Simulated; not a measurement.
# K2S2Sb2, B3LYP: a self-consistent calculation at fixed positions

Program: an electronic-structure code (development build), plane waves with its own PAW datasets. The cell is a known structure type with other elements put in, at an estimated volume. It was generated, and needn't be a real material.

## Input

Lengths are in Å, energies in eV and positions fractional. Keys for the starting density, mixing and convergence are left out.

```yaml
crystal:
  lattice:
    - [4.620212, 0.0, 0.0]
    - [-2.310106, 4.001226, 0.0]
    - [0.0, 0.0, 10.685513]
  atoms:
    - { symbol: K, position: [0.0, 0.0, 0.0] }
    - { symbol: K, position: [0.0, 0.0, 0.5] }
    - { symbol: S, position: [0.3333, 0.6667, 0.75] }
    - { symbol: S, position: [0.6666, 0.3333, 0.25] }
    - { symbol: Sb, position: [0.3333, 0.6667, 0.25] }
    - { symbol: Sb, position: [0.6666, 0.3333, 0.75] }
kpoints:
  mp_grid: { grid: [3, 3, 1], shift: [0, 0, 0] }
magnetization:
  spin_polarized: false
scf:
  occupations: { method: fermi_dirac }
hamiltonian:
  pseudopotentials: { kind: paw }
  xc: b3lyp
basis:
  ecutwfc: 420
```

## Result

The hybrid ran on the mesh above. Its free energy and density were then corrected to a 5×5×2 mesh, by adding the change that a BLYP run showed between the two meshes.

- Free energy: -17901.7923 eV per cell, -2983.6321 eV per atom (its zero depends on the PAW datasets)
- Valence electrons: 60
- k-points at the start of the run: 4
- Spin: not polarised

Electrons near each atom are the smooth valence density's integral over a sphere (radii in Å: K 1.40, S 1.32, Sb 1.40). The spheres may overlap, only waves up to 11 Å⁻¹ are summed, and the values aren't ionic charges.

| Atom | Electrons |
|---|---|
| K 1 | 7.81 |
| K 2 | 7.81 |
| S 3 | 5.29 |
| S 4 | 5.29 |
| Sb 5 | 13.02 |
| Sb 6 | 13.02 |

Long-wave Fourier components of the smooth valence density, as its integral over the cell times exp(-iG·r), in electrons:

| h k l | d, Å | Re | Im |
|---|---|---|---|
| 0 0 2 | 5.343 | -19.5 | 0.00 |
| 0 1 0 | 4.001 | -2.54 | 0.00 |
| 1 0 0 | 4.001 | -2.58 | 0.00 |
| 1 -1 0 | 4.001 | -2.58 | 0.00 |
| 0 1 1 | 3.747 | 11.9 | 0.00 |
| 0 1 -1 | 3.747 | -11.9 | 0.00 |
| 1 0 1 | 3.747 | -11.8 | 0.00 |
| 1 0 -1 | 3.747 | 11.8 | 0.00 |
| 1 -1 1 | 3.747 | 11.8 | 0.00 |
| 1 -1 -1 | 3.747 | -11.8 | 0.00 |
| 0 1 2 | 3.203 | 22.9 | 0.00 |
| 0 1 -2 | 3.203 | 22.9 | 0.00 |
| 1 0 2 | 3.203 | 22.9 | 0.00 |
| 1 0 -2 | 3.203 | 22.9 | 0.00 |

This state isn't known to be the ground state.
